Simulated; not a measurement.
# O6H6Y2, PBE: a self-consistent calculation at fixed positions

Program: an electronic-structure code (development build), plane waves with its own PAW datasets. The cell is strained, with displaced atoms. It was generated, and needn't be a real material.

## Input

Lengths are in Å, energies in eV and positions fractional. Keys for the starting density, mixing and convergence are left out.

```yaml
crystal:
  lattice:
    - [6.220787, -0.053724, 0.038855]
    - [-3.15692, 5.338673, 0.028494]
    - [0.021994, 0.031322, 3.48176]
  atoms:
    - { symbol: O, position: [0.387323, 0.30378, 0.258131] }
    - { symbol: O, position: [0.090796, 0.394025, 0.746438] }
    - { symbol: O, position: [0.694586, 0.088829, 0.242873] }
    - { symbol: O, position: [0.601567, 0.684729, 0.738265] }
    - { symbol: O, position: [0.927294, 0.614309, 0.246012] }
    - { symbol: O, position: [0.31014, 0.91525, 0.742344] }
    - { symbol: H, position: [0.255802, 0.146151, 0.249317] }
    - { symbol: H, position: [0.106006, 0.252904, 0.745517] }
    - { symbol: H, position: [0.852534, 0.110187, 0.252034] }
    - { symbol: H, position: [0.733028, 0.852214, 0.754298] }
    - { symbol: H, position: [0.889035, 0.737334, 0.247646] }
    - { symbol: H, position: [0.148987, 0.881466, 0.741029] }
    - { symbol: "Y", position: [0.326855, 0.656804, 0.250323] }
    - { symbol: "Y", position: [0.669142, 0.330602, 0.749878] }
kpoints:
  mp_grid: { grid: [4, 4, 5], shift: [0.0, 0.0, 0.5] }
magnetization:
  spin_polarized: false
scf:
  occupations: { method: fermi_dirac }
  lower_state_search: "off"
hamiltonian:
  pseudopotentials: { kind: paw }
  xc: pbe
basis:
  ecutwfc: 420
```

## Result

- Free energy: -11208.6602 eV per cell, -800.6186 eV per atom (its zero depends on the PAW datasets)
- Energy extrapolated to zero smearing: -11208.6602 eV per cell
- Valence electrons: 64
- k-points at the start of the run: 42
- Spin: not polarised

Electrons near each atom are the smooth valence density's integral over a sphere (radii in Å: O 0.95, H 0.66, Y 1.40). The spheres may overlap, only waves up to 11 Å⁻¹ are summed, and the values aren't ionic charges.

| Atom | Electrons |
|---|---|
| O 1 | 5.95 |
| O 2 | 5.94 |
| O 3 | 5.93 |
| O 4 | 5.91 |
| O 5 | 5.95 |
| O 6 | 5.94 |
| H 7 | 1.28 |
| H 8 | 1.18 |
| H 9 | 1.20 |
| H 10 | 1.16 |
| H 11 | 1.23 |
| H 12 | 1.23 |
| Y 13 | 8.96 |
| Y 14 | 8.91 |

Long-wave Fourier components of the smooth valence density, as its integral over the cell times exp(-iG·r), in electrons:

| h k l | d, Å | Re | Im |
|---|---|---|---|
| 1 -1 0 | 5.409 | -9.69 | 0.36 |
| 1 0 0 | 5.327 | -8.98 | -0.92 |
| 0 1 0 | 5.311 | -9.79 | -0.34 |
| 0 0 1 | 3.481 | -0.67 | -0.02 |
| 2 -1 0 | 3.110 | -0.41 | -0.58 |
| 1 -2 0 | 3.100 | -0.68 | -0.76 |
| 1 1 0 | 3.054 | -0.04 | 1.01 |
| 1 0 1 | 2.941 | -0.95 | -0.21 |
| 0 1 1 | 2.936 | 1.20 | -0.18 |
| 1 -1 1 | 2.930 | 0.56 | -0.02 |
| 1 -1 -1 | 2.925 | -1.48 | 0.06 |
| 1 0 -1 | 2.888 | 1.75 | 1.18 |
| 0 1 -1 | 2.887 | -0.79 | -0.13 |
| 2 -2 0 | 2.704 | -5.87 | 0.69 |

This state isn't known to be the ground state.
